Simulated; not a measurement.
# Bi8Rh4, a composed functional: a self-consistent calculation at fixed positions

Program: an electronic-structure code (development build), plane waves with its own PAW datasets. The cell is strained, with displaced atoms. It was generated, and needn't be a real material.

## Input

Lengths are in Å, energies in eV and positions fractional. Keys for the starting density, mixing and convergence are left out.

```yaml
crystal:
  lattice:
    - [6.815519, 0.184976, -0.053149]
    - [0.181603, 6.806229, -0.052638]
    - [-3.237752, -0.134324, 6.305808]
  atoms:
    - { symbol: Bi, position: [0.378644, 0.363637, 0.155727] }
    - { symbol: Bi, position: [0.631102, 0.888478, 0.337185] }
    - { symbol: Bi, position: [0.654258, 0.691202, 0.819279] }
    - { symbol: Bi, position: [0.318491, 0.141977, 0.63894] }
    - { symbol: Bi, position: [0.166864, 0.608799, 0.331093] }
    - { symbol: Bi, position: [0.839152, 0.130743, 0.125505] }
    - { symbol: Bi, position: [0.8038, 0.344048, 0.643183] }
    - { symbol: Bi, position: [0.122963, 0.829096, 0.852387] }
    - { symbol: Rh, position: [0.274509, 0.999634, 0.273986] }
    - { symbol: Rh, position: [0.748924, 0.498696, 0.255277] }
    - { symbol: Rh, position: [0.726172, 0.966015, 0.721271] }
    - { symbol: Rh, position: [0.241439, 0.484107, 0.7612] }
kpoints:
  mp_grid: { grid: [3, 3, 3], shift: [0.0, 0.5, 0.0] }
magnetization:
  spin_polarized: false
scf:
  occupations: { method: fermi_dirac }
  lower_state_search: "off"
hamiltonian:
  pseudopotentials: { kind: paw }
  xc: { exchange: slater, correlation: vwn5 }
basis:
  ecutwfc: 420
```

## Result

- Free energy: -121809.1478 eV per cell, -10150.7623 eV per atom (its zero depends on the PAW datasets)
- Energy extrapolated to zero smearing: -121809.0568 eV per cell
- Valence electrons: 188
- k-points at the start of the run: 14
- Spin: not polarised

Electrons near each atom are the smooth valence density's integral over a sphere (radii in Å: Bi 1.40, Rh 1.40). The spheres may overlap, only waves up to 11 Å⁻¹ are summed, and the values aren't ionic charges.

| Atom | Electrons |
|---|---|
| Bi 1 | 13.06 |
| Bi 2 | 13.14 |
| Bi 3 | 13.21 |
| Bi 4 | 12.96 |
| Bi 5 | 12.90 |
| Bi 6 | 12.90 |
| Bi 7 | 12.88 |
| Bi 8 | 12.97 |
| Rh 9 | 16.52 |
| Rh 10 | 16.29 |
| Rh 11 | 16.97 |
| Rh 12 | 16.33 |

Long-wave Fourier components of the smooth valence density, as its integral over the cell times exp(-iG·r), in electrons:

| h k l | d, Å | Re | Im |
|---|---|---|---|
| 0 1 0 | 6.798 | 2.30 | 1.53 |
| 0 0 1 | 6.280 | -4.30 | -0.26 |
| 1 0 0 | 6.035 | -7.66 | 2.30 |
| 1 0 -1 | 5.935 | 8.34 | -5.35 |
| 0 1 -1 | 4.647 | 2.31 | 1.53 |
| 1 1 0 | 4.608 | -7.57 | 7.02 |
| 1 1 -1 | 4.596 | 37.5 | 12.9 |
| 0 1 1 | 4.580 | -8.53 | 4.96 |
| 1 -1 0 | 4.424 | -1.31 | 3.87 |
| 1 -1 -1 | 4.356 | 34.5 | -5.54 |
| 1 0 1 | 3.598 | 1.18 | 4.29 |
| 1 0 -2 | 3.535 | -4.67 | -3.02 |
| 2 0 -1 | 3.404 | -1.85 | 7.91 |
| 0 2 0 | 3.399 | 30.7 | 8.61 |

This state isn't known to be the ground state.
